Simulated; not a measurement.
# Cs3N, PBE: a self-consistent calculation at fixed positions

Program: an electronic-structure code (development build), plane waves with its own PAW datasets. The cell is a known structure type with other elements put in, at an estimated volume. It was generated, and needn't be a real material.

## Input

Lengths are in Å, energies in eV and positions fractional. Keys for the starting density, mixing and convergence are left out.

```yaml
crystal:
  lattice:
    - [5.484726, 0.0, 0.0]
    - [0.0, 5.484726, 0.0]
    - [0.0, 0.0, 5.484726]
  atoms:
    - { symbol: Cs, position: [0.5, 0.0, 0.0] }
    - { symbol: Cs, position: [0.0, 0.5, 0.0] }
    - { symbol: Cs, position: [0.0, 0.0, 0.5] }
    - { symbol: "N", position: [0.0, 0.0, 0.0] }
kpoints:
  mp_grid: { grid: [4, 4, 4], shift: [0.5, 0.5, 0.5] }
magnetization:
  spin_polarized: false
scf:
  occupations: { method: fermi_dirac }
  lower_state_search: "off"
hamiltonian:
  pseudopotentials: { kind: paw }
  xc: pbe
basis:
  ecutwfc: 420
```

## Result

- Free energy: -17393.0972 eV per cell, -4348.2743 eV per atom (its zero depends on the PAW datasets)
- Energy extrapolated to zero smearing: -17392.9798 eV per cell
- Valence electrons: 32
- k-points at the start of the run: 4
- Spin: not polarised

Electrons near each atom are the smooth valence density's integral over a sphere (radii in Å: Cs 1.40, N 1.02). The spheres may overlap, only waves up to 11 Å⁻¹ are summed, and the values aren't ionic charges.

| Atom | Electrons |
|---|---|
| Cs 1 | 6.74 |
| Cs 2 | 6.74 |
| Cs 3 | 6.74 |
| N 4 | 4.60 |

Long-wave Fourier components of the smooth valence density, as its integral over the cell times exp(-iG·r), in electrons:

| h k l | d, Å | Re | Im |
|---|---|---|---|
| 0 0 1 | 5.485 | 11.0 | 0.00 |
| 0 1 0 | 5.485 | 11.0 | 0.00 |
| 1 0 0 | 5.485 | 11.0 | 0.00 |
| 0 1 1 | 3.878 | -0.14 | 0.00 |
| 0 1 -1 | 3.878 | -0.14 | 0.00 |
| 1 0 1 | 3.878 | -0.14 | 0.00 |
| 1 0 -1 | 3.878 | -0.14 | 0.00 |
| 1 1 0 | 3.878 | -0.14 | 0.00 |
| 1 -1 0 | 3.878 | -0.14 | 0.00 |
| 1 1 1 | 3.167 | -6.35 | 0.00 |
| 1 1 -1 | 3.167 | -6.35 | 0.00 |
| 1 -1 1 | 3.167 | -6.35 | 0.00 |
| 1 -1 -1 | 3.167 | -6.35 | 0.00 |
| 0 0 2 | 2.742 | 10.5 | 0.00 |

This state isn't known to be the ground state.
